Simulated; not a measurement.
# In4S4, a composed functional: a self-consistent calculation at fixed positions

Program: an electronic-structure code (development build), plane waves with its own PAW datasets. The cell matches entry 9008787 of the Crystallography Open Database, at 0.980 times its volume per atom.

## Input

Lengths are in Å, energies in eV and positions fractional. Keys for the starting density, mixing and convergence are left out.

```yaml
crystal:
  lattice:
    - [4.41274846, 0.0, 0.0]
    - [0.0, 10.5719201, 0.0]
    - [0.0, 0.0, 3.91405424]
  atoms:
    - { symbol: In, position: [0.125, 0.121, 0.25] }
    - { symbol: In, position: [0.875, 0.879, 0.75] }
    - { symbol: In, position: [0.625, 0.379, 0.75] }
    - { symbol: In, position: [0.375, 0.621, 0.25] }
    - { symbol: S, position: [0.505, 0.855, 0.25] }
    - { symbol: S, position: [0.495, 0.145, 0.75] }
    - { symbol: S, position: [0.005, 0.645, 0.75] }
    - { symbol: S, position: [0.995, 0.355, 0.25] }
kpoints:
  mp_grid: { grid: [4, 2, 5], shift: [0.0, 0.0, 0.5] }
magnetization:
  spin_polarized: false
scf:
  occupations: { method: fermi_dirac, width: 0.0266 }
  lower_state_search: "off"
hamiltonian:
  pseudopotentials: { kind: paw }
  xc: { exchange: r2scan, correlation: pbe }
basis:
  ecutwfc: 500
```

## Result

- Free energy: -26073.2115 eV per cell, -3259.1514 eV per atom (its zero depends on the PAW datasets)
- Energy extrapolated to zero smearing: -26073.2048 eV per cell
- Valence electrons: 76
- k-points at the start of the run: 18
- Spin: not polarised

Electrons near each atom are the smooth valence density's integral over a sphere (radii in Å: In 1.40, S 1.32). The spheres may overlap, only waves up to 11 Å⁻¹ are summed, and the values aren't ionic charges.

| Atom | Electrons |
|---|---|
| In 1 | 11.35 |
| In 2 | 11.35 |
| In 3 | 11.35 |
| In 4 | 11.35 |
| S 5 | 5.39 |
| S 6 | 5.39 |
| S 7 | 5.39 |
| S 8 | 5.39 |

Long-wave Fourier components of the smooth valence density, as the integral over the cell of the density times exp(-iG·r), in electrons:

| h k l | d, Å | Re | Im |
|---|---|---|---|
| 0 2 0 | 5.286 | -2.40 | 0.00 |
| 1 1 0 | 4.072 | 9.65 | 0.00 |
| 1 -1 0 | 4.072 | 9.65 | 0.00 |
| 1 2 0 | 3.388 | -23.8 | 0.00 |
| 1 -2 0 | 3.388 | 23.8 | 0.00 |
| 0 2 1 | 3.146 | -20.1 | 0.00 |
| 0 2 -1 | 3.146 | 20.1 | 0.00 |
| 1 0 1 | 2.928 | -20.4 | 0.00 |
| 1 0 -1 | 2.928 | 20.4 | 0.00 |
| 1 1 1 | 2.822 | -21.5 | 0.00 |
| 1 1 -1 | 2.822 | 21.5 | 0.00 |
| 1 -1 1 | 2.822 | 21.5 | 0.00 |
| 1 -1 -1 | 2.822 | -21.5 | 0.00 |
| 1 3 0 | 2.754 | -4.38 | 0.00 |

This state isn't known to be the ground state.
